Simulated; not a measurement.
# Ga4CaTlO8, r2SCAN: a self-consistent calculation at fixed positions

Program: an electronic-structure code (development build), plane waves with its own PAW datasets. The cell is a known structure type with other elements put in, then strained and with its atoms displaced. It was generated, and needn't be a real material.

## Input

Lengths are in Å, energies in eV and positions fractional. Keys for the starting density, mixing and convergence are left out.

```yaml
crystal:
  lattice:
    - [-0.020782, -0.046639, 5.129207]
    - [4.055303, -4.574463, 2.589593]
    - [4.099797, 4.595716, -2.622828]
  atoms:
    - { symbol: Ga, position: [0.644559, 0.124345, 0.460452] }
    - { symbol: Ga, position: [0.29523, 0.899943, 0.552476] }
    - { symbol: Ga, position: [0.649488, 0.509226, 0.868978] }
    - { symbol: Ga, position: [0.273166, 0.455977, 0.103631] }
    - { symbol: Ca, position: [0.928861, 0.518295, 0.499568] }
    - { symbol: Tl, position: [0.007239, 0.993385, 0.003649] }
    - { symbol: O, position: [0.316598, 0.090076, 0.477316] }
    - { symbol: O, position: [0.899508, 0.892979, 0.539598] }
    - { symbol: O, position: [0.279125, 0.524716, 0.877218] }
    - { symbol: O, position: [0.928931, 0.493549, 0.136222] }
    - { symbol: O, position: [0.394878, 0.648412, 0.333087] }
    - { symbol: O, position: [0.768622, 0.329599, 0.669389] }
    - { symbol: O, position: [0.583243, 0.177664, 0.163985] }
    - { symbol: O, position: [0.544765, 0.835067, 0.804909] }
kpoints:
  mp_grid: { grid: [4, 3, 3], shift: [0.5, 0.0, 0.0] }
magnetization:
  spin_polarized: false
scf:
  occupations: { method: methfessel_paxton, width: 0.2304 }
  lower_state_search: "off"
hamiltonian:
  pseudopotentials: { kind: paw }
  xc: r2scan
basis:
  ecutwfc: 500
```

## Result

- Free energy: -32992.8645 eV per cell, -2356.6332 eV per atom (its zero depends on the PAW datasets)
- Energy extrapolated to zero smearing: -32992.8557 eV per cell
- Valence electrons: 123
- k-points at the start of the run: 18
- Spin: not polarised

Electrons near each atom are the smooth valence density's integral over a sphere (radii in Å: Ga 1.40, Ca 1.40, Tl 1.40, O 0.95). The spheres may overlap, only waves up to 11 Å⁻¹ are summed, and the values aren't ionic charges.

| Atom | Electrons |
|---|---|
| Ga 1 | 14.01 |
| Ga 2 | 14.48 |
| Ga 3 | 13.50 |
| Ga 4 | 13.92 |
| Ca 5 | 8.44 |
| Tl 6 | 10.99 |
| O 7 | 6.02 |
| O 8 | 5.88 |
| O 9 | 5.83 |
| O 10 | 5.82 |
| O 11 | 5.74 |
| O 12 | 5.88 |
| O 13 | 5.63 |
| O 14 | 5.72 |

Long-wave Fourier components of the smooth valence density, as its integral over the cell times exp(-iG·r), in electrons:

| h k l | d, Å | Re | Im |
|---|---|---|---|
| 0 0 1 | 6.095 | -6.63 | 2.83 |
| 0 1 0 | 6.064 | -5.24 | -1.81 |
| 0 1 -1 | 4.561 | -16.4 | -2.78 |
| 1 1 -1 | 4.506 | -11.2 | 0.71 |
| 1 0 0 | 4.436 | -8.80 | 0.47 |
| 1 0 -1 | 4.357 | 14.3 | -1.32 |
| 1 1 0 | 4.326 | 11.5 | 1.55 |
| 0 1 1 | 4.077 | -32.9 | -0.67 |
| 1 1 -2 | 3.180 | -7.54 | -0.14 |
| 1 2 -1 | 3.159 | -6.87 | 4.02 |
| 1 -1 0 | 3.122 | -12.8 | -4.07 |
| 1 0 1 | 3.119 | -5.14 | -5.82 |
| 0 0 2 | 3.048 | 26.9 | -3.16 |
| 1 0 -2 | 3.038 | 20.9 | 9.13 |

This state isn't known to be the ground state.
